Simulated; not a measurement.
# Sn2Ca6H4, r2SCAN: a self-consistent calculation at fixed positions

Program: an electronic-structure code (development build), plane waves with its own PAW datasets. The cell is strained, with displaced atoms. It was generated, and needn't be a real material.

## Input

Lengths are in Å, energies in eV and positions fractional. Keys for the starting density, mixing and convergence are left out.

```yaml
crystal:
  lattice:
    - [4.337903, 5.785864, -0.097607]
    - [4.432516, -5.859634, -0.026482]
    - [0.073059, 0.032651, -5.178411]
  atoms:
    - { symbol: Sn, position: [0.709912, 0.319085, 0.756284] }
    - { symbol: Sn, position: [0.332808, 0.685811, 0.251355] }
    - { symbol: Ca, position: [0.110767, 0.891185, 0.760519] }
    - { symbol: Ca, position: [0.877487, 0.111965, 0.258265] }
    - { symbol: Ca, position: [0.588846, 0.809325, 0.756768] }
    - { symbol: Ca, position: [0.395749, 0.180317, 0.254078] }
    - { symbol: Ca, position: [0.827328, 0.600228, 0.228829] }
    - { symbol: Ca, position: [0.184492, 0.416226, 0.765452] }
    - { symbol: H, position: [0.14788, 0.154404, 0.994496] }
    - { symbol: H, position: [0.846413, 0.852872, 0.501562] }
    - { symbol: H, position: [0.833705, 0.868217, 0.975797] }
    - { symbol: H, position: [0.148947, 0.151582, 0.505517] }
kpoints:
  mp_grid: { grid: [3, 3, 4], shift: [0.0, 0.5, 0.0] }
magnetization:
  spin_polarized: false
scf:
  occupations: { method: gaussian, width: 0.0132 }
  lower_state_search: "off"
hamiltonian:
  pseudopotentials: { kind: paw }
  xc: r2scan
basis:
  ecutwfc: 500
```

## Result

- Free energy: -23079.6904 eV per cell, -1923.3075 eV per atom (its zero depends on the PAW datasets)
- Energy extrapolated to zero smearing: -23079.6904 eV per cell
- Valence electrons: 92
- k-points at the start of the run: 19
- Spin: not polarised

Electrons near each atom are the smooth valence density's integral over a sphere (radii in Å: Sn 1.40, Ca 1.40, H 0.66). The spheres may overlap, only waves up to 11 Å⁻¹ are summed, and the values aren't ionic charges.

| Atom | Electrons |
|---|---|
| Sn 1 | 12.30 |
| Sn 2 | 12.32 |
| Ca 3 | 8.42 |
| Ca 4 | 8.42 |
| Ca 5 | 8.46 |
| Ca 6 | 8.40 |
| Ca 7 | 8.39 |
| Ca 8 | 8.41 |
| H 9 | 0.70 |
| H 10 | 0.69 |
| H 11 | 0.71 |
| H 12 | 0.70 |

Long-wave Fourier components of the smooth valence density, as its integral over the cell times exp(-iG·r), in electrons:

| h k l | d, Å | Re | Im |
|---|---|---|---|
| 0 1 0 | 7.061 | -2.25 | 0.89 |
| 1 0 0 | 6.948 | -1.05 | 0.89 |
| 1 -1 0 | 5.822 | -5.00 | 2.52 |
| 0 0 1 | 5.176 | 2.38 | 0.27 |
| 1 1 0 | 4.383 | 10.1 | -2.71 |
| 1 0 1 | 4.212 | -4.91 | 2.66 |
| 0 1 1 | 4.205 | 3.56 | -0.29 |
| 0 1 -1 | 4.145 | -6.16 | 1.55 |
| 1 0 -1 | 4.092 | 5.87 | -1.76 |
| 1 -1 1 | 3.893 | 1.13 | -1.95 |
| 1 -1 -1 | 3.844 | -1.15 | 0.55 |
| 1 -2 0 | 3.571 | 17.6 | -2.64 |
| 0 2 0 | 3.530 | -14.8 | -0.66 |
| 2 -1 0 | 3.527 | 14.6 | -5.55 |

This state isn't known to be the ground state.
